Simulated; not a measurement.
# MoO2Ca2Br2, PBE with spin-orbit coupling: a self-consistent calculation at fixed positions

Program: an electronic-structure code (development build), plane waves with its own PAW datasets. The cell is a known structure type with other elements put in, at an estimated volume. It was generated, and needn't be a real material.

## Input

Lengths are in Å, energies in eV and positions fractional. Keys for the starting density, mixing and convergence are left out.

```yaml
crystal:
  lattice:
    - [0.0, 3.870114, 0.0]
    - [3.870114, 0.0, 0.0]
    - [1.935057, 1.935057, -8.621115]
  atoms:
    - { symbol: Mo, position: [0.0, 0.0, 0.0], spin: 2, spin_axis: [0.0, 1.0, 0.0] }
    - { symbol: O, position: [0.5, 0.0, 0.0] }
    - { symbol: O, position: [0.0, 0.5, 0.0] }
    - { symbol: Ca, position: [0.4097, 0.4097, 0.1806] }
    - { symbol: Ca, position: [0.5903, 0.5903, 0.8194] }
    - { symbol: Br, position: [0.1707, 0.1707, 0.6586] }
    - { symbol: Br, position: [0.8293, 0.8293, 0.3414] }
kpoints:
  mp_grid: { grid: [5, 5, 2], shift: [0.0, 0.0, 0.0] }
magnetization:
  noncollinear: true
  spin_orbit: true
scf:
  occupations: { method: fermi_dirac }
hamiltonian:
  pseudopotentials: { kind: paw_fr }
  xc: pbe
basis:
  ecutwfc: 420
```

## Result

- Free energy: -15299.8132 eV per cell, -2185.6876 eV per atom (its zero depends on the PAW datasets)
- Energy extrapolated to zero smearing: -15299.7843 eV per cell
- Valence electrons: 60
- k-points at the start of the run: 26
- Spin: spinor wavefunctions
- Total spin moment of the cell: about (0.2, 0.2, 0.8) μB

Electrons near each atom are the smooth valence density's integral over a sphere (radii in Å: Mo 1.40, O 0.95, Ca 1.40, Br 1.40). The spheres may overlap, only waves up to 11 Å⁻¹ are summed, and the values aren't ionic charges. The spin moments are the program's own, under a smooth weight round each atom that overlaps its neighbours', so an atom can show some of a neighbour's spin and they needn't add up to the total.

| Atom | Electrons | Spin moment (x, y, z), μB |
|---|---|---|
| Mo 1 | 13.61 | 0.08, 0.09, 0.34 |
| O 2 | 5.84 | 0.01, 0.01, 0.04 |
| O 3 | 5.84 | 0.01, 0.01, 0.04 |
| Ca 4 | 8.56 | 0.00, 0.00, 0.02 |
| Ca 5 | 8.56 | 0.00, 0.00, 0.02 |
| Br 6 | 6.13 | 0.01, 0.01, 0.06 |
| Br 7 | 6.13 | 0.01, 0.01, 0.06 |

Long-wave Fourier components of the smooth valence density, as its integral over the cell times exp(-iG·r), in electrons:

| h k l | d, Å | Re | Im |
|---|---|---|---|
| 0 0 1 | 8.621 | 25.3 | 0.00 |
| 0 0 2 | 4.311 | 7.81 | 0.00 |
| 0 1 0 | 3.776 | 2.18 | 0.00 |
| 0 1 1 | 3.776 | 2.18 | 0.00 |
| 1 0 0 | 3.776 | 2.18 | 0.00 |
| 1 0 1 | 3.776 | 2.18 | 0.00 |
| 0 1 2 | 3.210 | 3.31 | 0.00 |
| 0 1 -1 | 3.210 | 3.31 | 0.00 |
| 1 0 2 | 3.210 | 3.31 | 0.00 |
| 1 0 -1 | 3.210 | 3.31 | 0.00 |
| 0 0 3 | 2.874 | 10.6 | 0.00 |
| 1 1 1 | 2.737 | 13.7 | 0.00 |
| 1 -1 0 | 2.737 | 13.7 | 0.00 |
| 1 1 0 | 2.608 | 0.52 | 0.00 |

This state isn't known to be the ground state.
